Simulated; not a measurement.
# Ge4Ru2Cr4, PBEsol +U: a self-consistent calculation at fixed positions

Program: an electronic-structure code (development build), plane waves with its own PAW datasets. The cell is a known structure type with other elements put in, at an estimated volume. It was generated, and needn't be a real material.

## Input

Lengths are in Å, energies in eV and positions fractional. Keys for the starting density, mixing and convergence are left out.

```yaml
crystal:
  lattice:
    - [0.0, 3.80786613, 0.0]
    - [4.80406931, -1.90393307, 0.0]
    - [-0.48226577, 1.90393307, -7.98234583]
  atoms:
    - { symbol: Ge, position: [0.1442, 0.2288, 0.9404] }
    - { symbol: Ge, position: [0.8558, 0.7712, 0.0596] }
    - { symbol: Ru, position: [0.7728, 0.4146, 0.869] }
    - { symbol: Ru, position: [0.2272, 0.5854, 0.131] }
    - { symbol: Cr, position: [0.3138, 0.242, 0.6144] }
    - { symbol: Cr, position: [0.6862, 0.758, 0.3856] }
    - { symbol: Cr, position: [0.5027, 0.8313, 0.8259] }
    - { symbol: Cr, position: [0.4973, 0.1687, 0.1741] }
    - { symbol: Ge, position: [0.0056, 0.639, 0.6278] }
    - { symbol: Ge, position: [0.9944, 0.361, 0.3722] }
kpoints:
  mp_grid: { grid: [5, 4, 3], shift: [0.5, 0.5, 0.0] }
magnetization:
  spin_polarized: false
scf:
  occupations: { method: methfessel_paxton, width: 0.0681 }
  lower_state_search: "off"
hamiltonian:
  pseudopotentials: { kind: paw }
  xc: pbesol
  hubbard:
    projectors: all-electron-ortho-atomic
    sites: [{ species: Cr, l: d, u_eff: 3.95 }]
basis:
  ecutwfc: 420
```

## Result

- Free energy: -42019.9524 eV per cell, -4201.9952 eV per atom (its zero depends on the PAW datasets)
- Energy extrapolated to zero smearing: -42019.9527 eV per cell
- Valence electrons: 144
- k-points at the start of the run: 30
- Spin: not polarised

Electrons near each atom are the smooth valence density's integral over a sphere (radii in Å: Ge 1.40, Ru 1.40, Cr 1.40). The spheres may overlap, only waves up to 11 Å⁻¹ are summed, and the values aren't ionic charges.

| Atom | Electrons |
|---|---|
| Ge 1 | 14.21 |
| Ge 2 | 14.21 |
| Ru 3 | 16.04 |
| Ru 4 | 16.04 |
| Cr 5 | 13.11 |
| Cr 6 | 13.11 |
| Cr 7 | 13.33 |
| Cr 8 | 13.33 |
| Ge 9 | 13.44 |
| Ge 10 | 13.44 |

Eigenvalues of the Hubbard occupation matrices (for one spin):

- Cr 5 3d: 0.12 0.16 0.60 0.83 0.86
- Cr 6 3d: 0.12 0.16 0.60 0.83 0.86
- Cr 7 3d: 0.23 0.24 0.46 0.75 0.90
- Cr 8 3d: 0.23 0.24 0.46 0.75 0.90

Long-wave Fourier components of the smooth valence density, as its integral over the cell times exp(-iG·r), in electrons:

| h k l | d, Å | Re | Im |
|---|---|---|---|
| 0 0 1 | 7.982 | 18.7 | 0.00 |
| 0 1 0 | 4.795 | -21.8 | 0.00 |
| 0 1 -1 | 4.225 | 0.44 | 0.00 |
| 0 1 1 | 4.005 | 4.92 | 0.00 |
| 0 0 2 | 3.991 | 3.85 | 0.00 |
| 1 0 0 | 3.472 | 8.44 | 0.00 |
| 1 -1 1 | 3.472 | 8.44 | 0.00 |
| 1 0 1 | 3.439 | -0.97 | 0.00 |
| 1 -1 0 | 3.439 | -0.97 | 0.00 |
| 0 1 -2 | 3.163 | -7.73 | 0.00 |
| 0 1 2 | 2.981 | 4.25 | 0.00 |
| 1 0 -1 | 2.978 | -6.58 | 0.00 |
| 1 -1 2 | 2.978 | -6.59 | 0.00 |
| 1 0 2 | 2.917 | -8.79 | 0.00 |

This state isn't known to be the ground state.
